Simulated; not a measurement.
# CH2, PBE: a self-consistent calculation at fixed positions

Program: an electronic-structure code (development build), plane waves with its own PAW datasets. The system is an isolated atom, molecule or cluster in a periodic box.

## Input

Lengths are in Å, energies in eV and positions fractional. Keys for the starting density, mixing and convergence are left out.

```yaml
crystal:
  lattice:
    - [9.633425, 0.0, 0.0]
    - [0.0, 10.4831, 0.0]
    - [0.0, 0.0, 10.238924]
  atoms:
    - { symbol: C, position: [0.548681369, 0.512034731, 0.474038726], spin: 2.0 }
    - { symbol: H, position: [0.514704662, 0.428104905, 0.543719992] }
    - { symbol: H, position: [0.451318631, 0.571895095, 0.456280008] }
kpoints:
  mp_grid: { grid: [1, 1, 1], shift: [0.0, 0.0, 0.0] }
magnetization:
  spin_polarized: true
scf:
  occupations: { method: fermi_dirac }
hamiltonian:
  pseudopotentials: { kind: paw }
  xc: pbe
basis:
  ecutwfc: 420
```

## Result

- Free energy: -278.2924 eV per cell, -92.7641 eV per atom (its zero depends on the PAW datasets)
- Energy extrapolated to zero smearing: -278.2924 eV per cell
- Valence electrons: 6
- k-points at the start of the run: 1
- Spin: collinear, with every site's spin moment under 0.01 μB

Electrons near each atom are the smooth valence density's integral over a sphere (radii in Å: C 1.06, H 0.66). The spheres may overlap, only waves up to 11 Å⁻¹ are summed, and the values aren't ionic charges.

| Atom | Electrons |
|---|---|
| C 1 | 3.59 |
| H 2 | 0.77 |
| H 3 | 0.81 |

Long-wave Fourier components of the smooth valence density, as its integral over the cell times exp(-iG·r), in electrons:

| h k l | d, Å | Re | Im |
|---|---|---|---|
| 0 1 0 | 10.483 | -5.54 | 0.31 |
| 0 0 1 | 10.239 | -5.59 | -0.67 |
| 1 0 0 | 9.633 | -5.39 | 1.06 |
| 0 1 1 | 7.325 | 5.43 | 0.34 |
| 0 1 -1 | 7.325 | 4.90 | -0.91 |
| 1 1 0 | 7.093 | 5.03 | -1.27 |
| 1 -1 0 | 7.093 | 4.93 | -0.75 |
| 1 0 1 | 7.016 | 5.17 | -0.41 |
| 1 0 -1 | 7.016 | 4.90 | -1.56 |
| 1 1 1 | 5.831 | -5.08 | 0.64 |
| 1 1 -1 | 5.831 | -4.32 | 1.71 |
| 1 -1 1 | 5.831 | -4.49 | 0.15 |
| 1 -1 -1 | 5.831 | -4.72 | 1.25 |
| 0 2 0 | 5.242 | 4.36 | -0.52 |

This state isn't known to be the ground state.
